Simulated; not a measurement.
# W2, PBE +U: a self-consistent calculation at fixed positions

Program: an electronic-structure code (development build), plane waves with its own PAW datasets. The cell matches entry 9006501 of the Crystallography Open Database, at 0.983 times its volume per atom.

## Input

Lengths are in Å, energies in eV and positions fractional. Keys for the starting density, mixing and convergence are left out.

```yaml
crystal:
  lattice:
    - [0.0, 0.0, 3.18413932]
    - [3.18413932, 0.0, 0.0]
    - [0.0, 3.18413932, 0.0]
  atoms:
    - { symbol: W, position: [0.0, 0.0, 0.0] }
    - { symbol: W, position: [0.5, 0.5, 0.5] }
kpoints:
  mp_grid: { grid: [6, 6, 6], shift: [0.5, 0.5, 0.5] }
magnetization:
  spin_polarized: true
scf:
  occupations: { method: gaussian, width: 0.0325 }
hamiltonian:
  pseudopotentials: { kind: paw }
  xc: pbe
  hubbard:
    projectors: all-electron-ortho-atomic
    sites: [{ species: W, l: d, u: 1.47, j: 0.65 }]
basis:
  ecutwfc: 420
```

## Result

- Free energy: -20767.6316 eV per cell, -10383.8158 eV per atom (its zero depends on the PAW datasets)
- Energy extrapolated to zero smearing: -20767.6316 eV per cell
- Valence electrons: 28
- k-points at the start of the run: 10
- Spin: collinear, with every site's spin moment under 0.01 μB

Electrons near each atom are the smooth valence density's integral over a sphere (radii in Å: W 1.40). The spheres may overlap, only waves up to 11 Å⁻¹ are summed, and the values aren't ionic charges.

| Atom | Electrons |
|---|---|
| W 1 | 12.62 |
| W 2 | 12.62 |

Long-wave Fourier components of the smooth valence density, as its integral over the cell times exp(-iG·r), in electrons:

| h k l | d, Å | Re | Im |
|---|---|---|---|
| 0 1 1 | 2.252 | 9.64 | 0.00 |
| 0 1 -1 | 2.252 | 9.64 | 0.00 |
| 1 0 1 | 2.252 | 9.64 | 0.00 |
| 1 0 -1 | 2.252 | 9.64 | 0.00 |
| 1 1 0 | 2.252 | 9.64 | 0.00 |
| 1 -1 0 | 2.252 | 9.64 | 0.00 |
| 0 0 2 | 1.592 | 4.35 | 0.00 |
| 0 2 0 | 1.592 | 4.35 | 0.00 |
| 2 0 0 | 1.592 | 4.35 | 0.00 |
| 1 1 2 | 1.300 | 2.08 | 0.00 |
| 1 1 -2 | 1.300 | 2.08 | 0.00 |
| 1 2 1 | 1.300 | 2.08 | 0.00 |
| 1 2 -1 | 1.300 | 2.08 | 0.00 |
| 1 -2 1 | 1.300 | 2.08 | 0.00 |

This state isn't known to be the ground state.
